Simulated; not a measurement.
# Br6Al2, a composed functional: a self-consistent calculation at fixed positions

Program: an electronic-structure code (development build), plane waves with its own PAW datasets. The cell is a crystal's, with a point defect. It was generated, and needn't be a real material. It carries a charge of +1 e.

## Input

Lengths are in Å, energies in eV and positions fractional. Keys for the starting density, mixing and convergence are left out.

```yaml
crystal:
  lattice:
    - [3.174754, 5.397574, 0.048748]
    - [2.99466, -5.293501, 0.009942]
    - [1.950537, 0.011742, -5.975654]
  atoms:
    - { symbol: Br, position: [0.426273, 0.062519, 0.22453] }
    - { symbol: Br, position: [0.921954, 0.568871, 0.777506] }
    - { symbol: Br, position: [0.572502, 0.929976, 0.776012] }
    - { symbol: Br, position: [0.068261, 0.420391, 0.235675] }
    - { symbol: Al, position: [0.212821, 0.222131, 0.772435] }
    - { symbol: Br, position: [0.777742, 0.789931, 0.227612] }
    - { symbol: Al, position: [0.17743, 0.841716, 0.99029] }
    - { symbol: Br, position: [0.83237, 0.167762, 0.000294] }
kpoints:
  mp_grid: { grid: [4, 4, 3], shift: [0.0, 0.0, 0.0] }
magnetization:
  spin_polarized: false
scf:
  occupations: { method: fermi_dirac }
  lower_state_search: "off"
hamiltonian:
  pseudopotentials: { kind: paw }
  xc: { exchange: r2scan, correlation: pbesol }
total_charge: 1
basis:
  ecutwfc: 500
```

## Result

- Free energy: -17881.2726 eV per cell, -2235.1591 eV per atom (its zero depends on the PAW datasets)
- Energy extrapolated to zero smearing: -17881.2061 eV per cell
- Valence electrons: 47
- k-points at the start of the run: 26
- Spin: not polarised

Electrons near each atom are the smooth valence density's integral over a sphere (radii in Å: Br 1.40, Al 1.40). The spheres may overlap, only waves up to 11 Å⁻¹ are summed, and the values aren't ionic charges.

| Atom | Electrons |
|---|---|
| Br 1 | 6.29 |
| Br 2 | 6.20 |
| Br 3 | 6.22 |
| Br 4 | 6.16 |
| Al 5 | 1.81 |
| Br 6 | 6.14 |
| Al 7 | 2.42 |
| Br 8 | 6.60 |

Long-wave Fourier components of the smooth valence density, as the integral over the cell of the density times exp(-iG·r), in electrons:

| h k l | d, Å | Re | Im |
|---|---|---|---|
| 0 0 1 | 5.994 | 11.6 | -3.79 |
| 1 -1 0 | 5.343 | -9.66 | 3.40 |
| 1 0 0 | 5.228 | 4.30 | 6.57 |
| 0 1 0 | 5.079 | 5.19 | 0.41 |
| 1 0 1 | 4.587 | 0.30 | 2.75 |
| 0 1 1 | 4.504 | 1.07 | -3.26 |
| 1 -1 -1 | 4.002 | -3.82 | 5.35 |
| 1 -1 1 | 3.975 | -2.58 | -0.75 |
| 1 0 -1 | 3.507 | 4.08 | 3.27 |
| 0 1 -1 | 3.452 | 4.45 | -1.08 |
| 2 -1 0 | 3.094 | -2.72 | 2.56 |
| 1 1 1 | 3.025 | 2.18 | 2.02 |
| 1 -2 0 | 3.002 | -2.54 | -2.58 |
| 0 0 2 | 2.997 | -10.8 | 0.07 |

This state isn't known to be the ground state.
